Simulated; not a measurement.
# BO4GeLi, r2SCAN: a self-consistent calculation at fixed positions

Program: an electronic-structure code (development build), plane waves with its own PAW datasets. The cell is strained, with displaced atoms. It was generated, and needn't be a real material.

## Input

Lengths are in Å, energies in eV and positions fractional. Keys for the starting density, mixing and convergence are left out.

```yaml
crystal:
  lattice:
    - [-0.004781, 4.379721, -0.029552]
    - [4.435336, -0.004781, 0.029217]
    - [2.192883, 2.210122, -3.368428]
  atoms:
    - { symbol: B, position: [0.75716, 0.250927, 0.498951] }
    - { symbol: O, position: [0.416929, 0.303582, 0.736426] }
    - { symbol: O, position: [0.703652, 0.152741, 0.265585] }
    - { symbol: O, position: [0.838009, 0.955442, 0.739148] }
    - { symbol: O, position: [0.04611, 0.588959, 0.252466] }
    - { symbol: Ge, position: [0.004121, 0.999491, 0.007673] }
    - { symbol: Li, position: [0.485515, 0.503, 0.014961] }
kpoints:
  mp_grid: { grid: [5, 5, 5], shift: [0.0, 0.0, 0.0] }
magnetization:
  spin_polarized: false
scf:
  occupations: { method: methfessel_paxton, width: 0.0776 }
  lower_state_search: "off"
hamiltonian:
  pseudopotentials: { kind: paw }
  xc: r2scan
basis:
  ecutwfc: 500
```

## Result

- Free energy: -6944.0085 eV per cell, -992.0012 eV per atom (its zero depends on the PAW datasets)
- Energy extrapolated to zero smearing: -6944.0085 eV per cell
- Valence electrons: 44
- k-points at the start of the run: 63
- Spin: not polarised

Electrons near each atom are the smooth valence density's integral over a sphere (radii in Å: B 1.15, O 0.95, Ge 1.40, Li 1.40). The spheres may overlap, only waves up to 11 Å⁻¹ are summed, and the values aren't ionic charges.

| Atom | Electrons |
|---|---|
| B 1 | 5.38 |
| O 2 | 6.02 |
| O 3 | 6.02 |
| O 4 | 5.96 |
| O 5 | 6.02 |
| Ge 6 | 15.53 |
| Li 7 | 3.85 |

Long-wave Fourier components of the smooth valence density, as the integral over the cell of the density times exp(-iG·r), in electrons:

| h k l | d, Å | Re | Im |
|---|---|---|---|
| 0 1 0 | 3.727 | 10.2 | -6.24 |
| 1 0 1 | 3.694 | 10.1 | -7.86 |
| 0 1 1 | 3.682 | 9.83 | 6.45 |
| 1 0 0 | 3.649 | 10.0 | 6.11 |
| 0 0 1 | 3.368 | 9.38 | -0.67 |
| 1 -1 0 | 3.119 | 8.35 | 0.31 |
| 1 1 1 | 3.113 | 8.15 | -1.19 |
| 1 -1 1 | 2.310 | 10.5 | 11.9 |
| 1 1 2 | 2.286 | 10.6 | -13.4 |
| 1 1 0 | 2.286 | 10.5 | 12.7 |
| 1 -1 -1 | 2.267 | 10.1 | -12.0 |
| 0 2 1 | 2.217 | -0.24 | -0.61 |
| 2 0 1 | 2.190 | 0.36 | -0.78 |
| 0 1 -1 | 2.014 | 4.40 | -1.74 |

This state isn't known to be the ground state.
